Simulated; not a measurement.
# BeTe, PBE: a self-consistent calculation at fixed positions

Program: an electronic-structure code (development build), plane waves with its own PAW datasets. The cell matches entry 9008838 of the Crystallography Open Database, at 0.998 times its volume per atom.

## Input

Lengths are in Å, energies in eV and positions fractional. Keys for the starting density, mixing and convergence are left out.

```yaml
crystal:
  lattice:
    - [0.0, 2.767964, 2.767964]
    - [2.767964, 0.0, 2.767964]
    - [2.767964, 2.767964, 0.0]
  atoms:
    - { symbol: Be, position: [0.0, 0.0, 0.0] }
    - { symbol: Te, position: [0.25, 0.25, 0.25] }
kpoints:
  mp_grid: { grid: [6, 6, 6], shift: [0.0, 0.0, 0.0] }
magnetization:
  spin_polarized: false
scf:
  occupations: { method: fermi_dirac, width: 0.0865 }
  lower_state_search: "off"
hamiltonian:
  pseudopotentials: { kind: paw }
  xc: pbe
basis:
  ecutwfc: 420
```

## Result

- Free energy: -7073.3991 eV per cell, -3536.6995 eV per atom (its zero depends on the PAW datasets)
- Energy extrapolated to zero smearing: -7073.3991 eV per cell
- Valence electrons: 18
- k-points at the start of the run: 16
- Spin: not polarised

Electrons near each atom are the smooth valence density's integral over a sphere (radii in Å: Be 1.31, Te 1.40). The spheres may overlap, only waves up to 11 Å⁻¹ are summed, and the values aren't ionic charges.

| Atom | Electrons |
|---|---|
| Be 1 | 2.06 |
| Te 2 | 14.34 |

Long-wave Fourier components of the smooth valence density, as its integral over the cell times exp(-iG·r), in electrons:

| h k l | d, Å | Re | Im |
|---|---|---|---|
| 0 0 1 | 3.196 | 0.68 | -9.94 |
| 0 1 0 | 3.196 | 0.68 | -9.94 |
| 1 0 0 | 3.196 | 0.68 | -9.94 |
| 1 1 1 | 3.196 | 0.68 | 9.94 |
| 0 1 1 | 2.768 | -8.30 | 0.00 |
| 1 0 1 | 2.768 | -8.30 | 0.00 |
| 1 1 0 | 2.768 | -8.30 | 0.00 |
| 0 1 -1 | 1.957 | 5.82 | 0.00 |
| 1 0 -1 | 1.957 | 5.82 | 0.00 |
| 1 1 2 | 1.957 | 5.82 | 0.00 |
| 1 2 1 | 1.957 | 5.82 | 0.00 |
| 1 -1 0 | 1.957 | 5.82 | 0.00 |
| 2 1 1 | 1.957 | 5.82 | 0.00 |
| 1 1 -1 | 1.669 | -0.10 | -4.53 |

This state isn't known to be the ground state.
